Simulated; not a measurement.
# Te3, PBE: a self-consistent calculation at fixed positions

Program: an electronic-structure code (development build), plane waves with its own PAW datasets. The cell matches entry 1533530 of the Crystallography Open Database, at 1.007 times its volume per atom.

## Input

Lengths are in Å, energies in eV and positions fractional. Keys for the starting density, mixing and convergence are left out.

```yaml
crystal:
  lattice:
    - [0.0, 4.753078, 0.0]
    - [4.243633, -2.376539, 0.0]
    - [-0.130744, 0.0, -3.96626]
  atoms:
    - { symbol: Te, position: [0.324, 0.648, 0.325] }
    - { symbol: Te, position: [0.676, 0.352, 0.675] }
    - { symbol: Te, position: [0.0, 0.0, 0.0] }
kpoints:
  mp_grid: { grid: [4, 4, 5], shift: [0.0, 0.0, 0.0] }
magnetization:
  spin_polarized: false
scf:
  occupations: { method: methfessel_paxton, width: 0.2029 }
  lower_state_search: "off"
hamiltonian:
  pseudopotentials: { kind: paw }
  xc: pbe
basis:
  ecutwfc: 420
```

## Result

- Free energy: -20939.1659 eV per cell, -6979.7220 eV per atom (its zero depends on the PAW datasets)
- Energy extrapolated to zero smearing: -20939.1654 eV per cell
- Valence electrons: 48
- k-points at the start of the run: 27
- Spin: not polarised

Electrons near each atom are the smooth valence density's integral over a sphere (radii in Å: Te 1.40). The spheres may overlap, only waves up to 11 Å⁻¹ are summed, and the values aren't ionic charges.

| Atom | Electrons |
|---|---|
| Te 1 | 14.03 |
| Te 2 | 14.03 |
| Te 3 | 14.03 |

Long-wave Fourier components of the smooth valence density, as its integral over the cell times exp(-iG·r), in electrons:

| h k l | d, Å | Re | Im |
|---|---|---|---|
| 0 1 0 | 4.241 | -2.31 | 0.00 |
| 1 0 0 | 4.146 | 1.20 | 0.00 |
| 1 -1 0 | 4.146 | 1.20 | 0.00 |
| 0 0 1 | 3.966 | 1.04 | 0.00 |
| 0 1 -1 | 2.946 | 1.04 | 0.00 |
| 1 0 -1 | 2.889 | 27.1 | 0.00 |
| 1 -1 1 | 2.889 | 27.1 | 0.00 |
| 0 1 1 | 2.850 | 26.5 | 0.00 |
| 1 0 1 | 2.843 | -1.65 | 0.00 |
| 1 -1 -1 | 2.843 | -1.65 | 0.00 |
| 1 1 0 | 2.430 | 22.6 | 0.00 |
| 1 -2 0 | 2.430 | 22.6 | 0.00 |
| 2 -1 0 | 2.377 | 22.3 | 0.00 |
| 0 2 0 | 2.121 | 2.80 | 0.00 |

This state isn't known to be the ground state.
